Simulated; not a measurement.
# Cr2Rb4O8, r2SCAN: a self-consistent calculation at fixed positions

Program: an electronic-structure code (development build), plane waves with its own PAW datasets. The cell is a known structure type with other elements put in, at an estimated volume. It was generated, and needn't be a real material.

## Input

Lengths are in Å, energies in eV and positions fractional. Keys for the starting density, mixing and convergence are left out.

```yaml
crystal:
  lattice:
    - [0.0, 6.27515667, 0.0]
    - [6.43321494, -3.13757833, 0.0]
    - [3.40537411, 0.0, -7.09485095]
  atoms:
    - { symbol: Cr, position: [0.174, 0.348, 0.773] }
    - { symbol: Cr, position: [0.826, 0.652, 0.227] }
    - { symbol: Rb, position: [0.515, 0.03, 0.763] }
    - { symbol: Rb, position: [0.485, 0.97, 0.237] }
    - { symbol: O, position: [0.336, 0.672, 0.623] }
    - { symbol: O, position: [0.664, 0.328, 0.377] }
    - { symbol: O, position: [0.084, 0.168, 0.649] }
    - { symbol: O, position: [0.916, 0.832, 0.351] }
    - { symbol: Rb, position: [0.848, 0.696, 0.731] }
    - { symbol: Rb, position: [0.152, 0.304, 0.269] }
    - { symbol: O, position: [0.38, 0.282, 0.926] }
    - { symbol: O, position: [0.098, 0.718, 0.074] }
    - { symbol: O, position: [0.62, 0.718, 0.074] }
    - { symbol: O, position: [0.902, 0.282, 0.926] }
kpoints:
  mp_grid: { grid: [3, 3, 3], shift: [0.0, 0.0, 0.0] }
magnetization:
  spin_polarized: false
scf:
  occupations: { method: methfessel_paxton, width: 0.1117 }
  lower_state_search: "off"
hamiltonian:
  pseudopotentials: { kind: paw }
  xc: r2scan
basis:
  ecutwfc: 500
```

## Result

- Free energy: -24429.3136 eV per cell, -1744.9510 eV per atom (its zero depends on the PAW datasets)
- Energy extrapolated to zero smearing: -24429.3136 eV per cell
- Valence electrons: 112
- k-points at the start of the run: 10
- Spin: not polarised

Electrons near each atom are the smooth valence density's integral over a sphere (radii in Å: Cr 1.40, Rb 1.40, O 0.95). The spheres may overlap, only waves up to 11 Å⁻¹ are summed, and the values aren't ionic charges.

| Atom | Electrons |
|---|---|
| Cr 1 | 14.26 |
| Cr 2 | 14.26 |
| Rb 3 | 7.47 |
| Rb 4 | 7.47 |
| O 5 | 5.50 |
| O 6 | 5.50 |
| O 7 | 5.55 |
| O 8 | 5.55 |
| Rb 9 | 7.47 |
| Rb 10 | 7.47 |
| O 11 | 5.51 |
| O 12 | 5.51 |
| O 13 | 5.51 |
| O 14 | 5.51 |

Long-wave Fourier components of the smooth valence density, as the integral over the cell of the density times exp(-iG·r), in electrons:

| h k l | d, Å | Re | Im |
|---|---|---|---|
| 0 0 1 | 7.095 | 8.69 | 0.00 |
| 0 1 1 | 5.917 | 16.1 | 0.00 |
| 0 1 0 | 5.800 | -9.15 | 0.00 |
| 1 0 0 | 5.519 | 10.1 | 0.00 |
| 1 -1 0 | 5.519 | 10.1 | 0.00 |
| 1 0 1 | 4.869 | 19.0 | 0.00 |
| 1 -1 -1 | 4.869 | 19.0 | 0.00 |
| 1 0 -1 | 3.978 | -20.3 | 0.00 |
| 1 -1 1 | 3.978 | -20.3 | 0.00 |
| 0 1 2 | 3.860 | 24.7 | 0.00 |
| 0 1 -1 | 3.763 | -21.9 | 0.00 |
| 0 0 2 | 3.547 | -29.9 | 0.00 |
| 1 -2 -1 | 3.522 | -10.2 | 0.00 |
| 1 1 1 | 3.522 | -10.2 | 0.00 |

This state isn't known to be the ground state. Spin polarisation was switched off, and a magnetic state may lie much lower.
